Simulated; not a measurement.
# Ca2Cr2O8, PBE: a self-consistent calculation at fixed positions

Program: an electronic-structure code (development build), plane waves with its own PAW datasets. The cell is strained, with displaced atoms. It was generated, and needn't be a real material.

## Input

Lengths are in Å, energies in eV and positions fractional. Keys for the starting density, mixing and convergence are left out.

```yaml
crystal:
  lattice:
    - [-3.582534, 3.546292, 3.207009]
    - [3.45921, -3.572271, 3.095692]
    - [3.60586, 3.595598, -3.236717]
  atoms:
    - { symbol: Ca, position: [0.043913, 0.045481, 0.986066] }
    - { symbol: Ca, position: [0.767042, 0.256709, 0.542692] }
    - { symbol: Cr, position: [0.485467, 0.470365, 0.996157] }
    - { symbol: Cr, position: [0.241219, 0.727781, 0.504219] }
    - { symbol: O, position: [0.527673, 0.334472, 0.202802] }
    - { symbol: O, position: [0.076618, 0.389792, 0.297177] }
    - { symbol: O, position: [0.144578, 0.295208, 0.80722] }
    - { symbol: O, position: [0.052684, 0.752358, 0.656693] }
    - { symbol: O, position: [0.215427, 0.839466, 0.270972] }
    - { symbol: O, position: [0.679776, 0.504459, 0.827631] }
    - { symbol: O, position: [0.566631, 0.923574, 0.679702] }
    - { symbol: O, position: [0.645047, 0.838507, 0.180541] }
kpoints:
  mp_grid: { grid: [4, 4, 4], shift: [0.0, 0.0, 0.0] }
magnetization:
  spin_polarized: false
scf:
  occupations: { method: fermi_dirac }
  lower_state_search: "off"
hamiltonian:
  pseudopotentials: { kind: paw }
  xc: pbe
basis:
  ecutwfc: 420
```

## Result

- Free energy: -14935.0231 eV per cell, -1244.5853 eV per atom (its zero depends on the PAW datasets)
- Energy extrapolated to zero smearing: -14935.0230 eV per cell
- Valence electrons: 96
- k-points at the start of the run: 36
- Spin: not polarised

Electrons near each atom are the smooth valence density's integral over a sphere (radii in Å: Ca 1.40, Cr 1.40, O 0.95). The spheres may overlap, only waves up to 11 Å⁻¹ are summed, and the values aren't ionic charges.

| Atom | Electrons |
|---|---|
| Ca 1 | 8.83 |
| Ca 2 | 8.63 |
| Cr 3 | 16.19 |
| Cr 4 | 17.18 |
| O 5 | 5.68 |
| O 6 | 5.77 |
| O 7 | 5.82 |
| O 8 | 5.73 |
| O 9 | 5.61 |
| O 10 | 5.63 |
| O 11 | 5.87 |
| O 12 | 5.58 |

Long-wave Fourier components of the smooth valence density, as its integral over the cell times exp(-iG·r), in electrons:

| h k l | d, Å | Re | Im |
|---|---|---|---|
| 0 0 1 | 5.037 | 0.97 | 1.86 |
| 1 -1 0 | 5.005 | -1.62 | 0.22 |
| 1 0 -1 | 4.795 | -5.48 | 1.61 |
| 0 1 -1 | 4.743 | -6.86 | -12.7 |
| 1 0 0 | 4.705 | -4.13 | -8.52 |
| 0 1 0 | 4.611 | -9.03 | 3.55 |
| 1 -1 1 | 3.571 | 40.3 | -0.54 |
| 1 -1 -1 | 3.530 | 37.7 | -3.65 |
| 1 1 -1 | 3.149 | -3.50 | -3.62 |
| 1 0 -2 | 2.879 | -8.61 | -10.3 |
| 0 1 -2 | 2.878 | -10.7 | 9.08 |
| 2 -1 -1 | 2.859 | -15.0 | -13.6 |
| 2 -1 0 | 2.850 | -6.95 | 7.58 |
| 1 -2 1 | 2.826 | -9.03 | -7.78 |

This state isn't known to be the ground state.
